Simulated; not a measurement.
# Yb4Mg2S8, PBEsol: a self-consistent calculation at fixed positions

Program: an electronic-structure code (development build), plane waves with its own PAW datasets. The cell matches entry 1536470 of the Crystallography Open Database, at 1.008 times its volume per atom.

## Input

Lengths are in Å, energies in eV and positions fractional. Keys for the starting density, mixing and convergence are left out.

```yaml
crystal:
  lattice:
    - [0.0, 5.493809, 5.493809]
    - [5.493809, 0.0, 5.493809]
    - [5.493809, 5.493809, 0.0]
  atoms:
    - { symbol: Yb, position: [0.625, 0.625, 0.625] }
    - { symbol: Yb, position: [0.125, 0.625, 0.625] }
    - { symbol: Yb, position: [0.625, 0.625, 0.125] }
    - { symbol: Yb, position: [0.625, 0.125, 0.625] }
    - { symbol: Mg, position: [0.0, 0.0, 0.0] }
    - { symbol: Mg, position: [0.25, 0.25, 0.25] }
    - { symbol: S, position: [0.377, 0.377, 0.377] }
    - { symbol: S, position: [0.381, 0.873, 0.873] }
    - { symbol: S, position: [0.377, 0.377, 0.869] }
    - { symbol: S, position: [0.873, 0.381, 0.873] }
    - { symbol: S, position: [0.869, 0.377, 0.377] }
    - { symbol: S, position: [0.873, 0.873, 0.873] }
    - { symbol: S, position: [0.377, 0.869, 0.377] }
    - { symbol: S, position: [0.873, 0.873, 0.381] }
kpoints:
  mp_grid: { grid: [3, 3, 3], shift: [0.0, 0.0, 0.0] }
magnetization:
  spin_polarized: false
scf:
  occupations: { method: fermi_dirac }
  lower_state_search: "off"
hamiltonian:
  pseudopotentials: { kind: paw }
  xc: pbesol
basis:
  ecutwfc: 420
```

## Result

- Free energy: -65631.9229 eV per cell, -4687.9945 eV per atom (its zero depends on the PAW datasets)
- Energy extrapolated to zero smearing: -65631.5547 eV per cell
- Valence electrons: 164
- k-points at the start of the run: 4
- Spin: not polarised

Electrons near each atom are the smooth valence density's integral over a sphere (radii in Å: Yb 1.40, Mg 1.40, S 1.32). The spheres may overlap, only waves up to 11 Å⁻¹ are summed, and the values aren't ionic charges.

| Atom | Electrons |
|---|---|
| Yb 1 | 22.02 |
| Yb 2 | 22.02 |
| Yb 3 | 22.02 |
| Yb 4 | 22.02 |
| Mg 5 | 9.11 |
| Mg 6 | 9.11 |
| S 7 | 5.36 |
| S 8 | 5.36 |
| S 9 | 5.36 |
| S 10 | 5.36 |
| S 11 | 5.36 |
| S 12 | 5.36 |
| S 13 | 5.36 |
| S 14 | 5.36 |

Long-wave Fourier components of the smooth valence density, as its integral over the cell times exp(-iG·r), in electrons:

| h k l | d, Å | Re | Im |
|---|---|---|---|
| 0 0 1 | 6.344 | -22.0 | 22.0 |
| 0 1 0 | 6.344 | -22.0 | 22.0 |
| 1 0 0 | 6.344 | -22.0 | 22.0 |
| 1 1 1 | 6.344 | -22.0 | -22.0 |
| 0 1 -1 | 3.885 | 15.5 | 0.00 |
| 1 0 -1 | 3.885 | 15.5 | 0.00 |
| 1 1 2 | 3.885 | 15.5 | 0.00 |
| 1 2 1 | 3.885 | 15.5 | 0.00 |
| 1 -1 0 | 3.885 | 15.5 | 0.00 |
| 2 1 1 | 3.885 | 15.5 | 0.00 |
| 0 1 2 | 3.313 | 31.7 | 31.7 |
| 0 2 1 | 3.313 | 31.7 | 31.7 |
| 1 0 2 | 3.313 | 31.7 | 31.7 |
| 1 1 -1 | 3.313 | 31.7 | -31.7 |

This state isn't known to be the ground state.
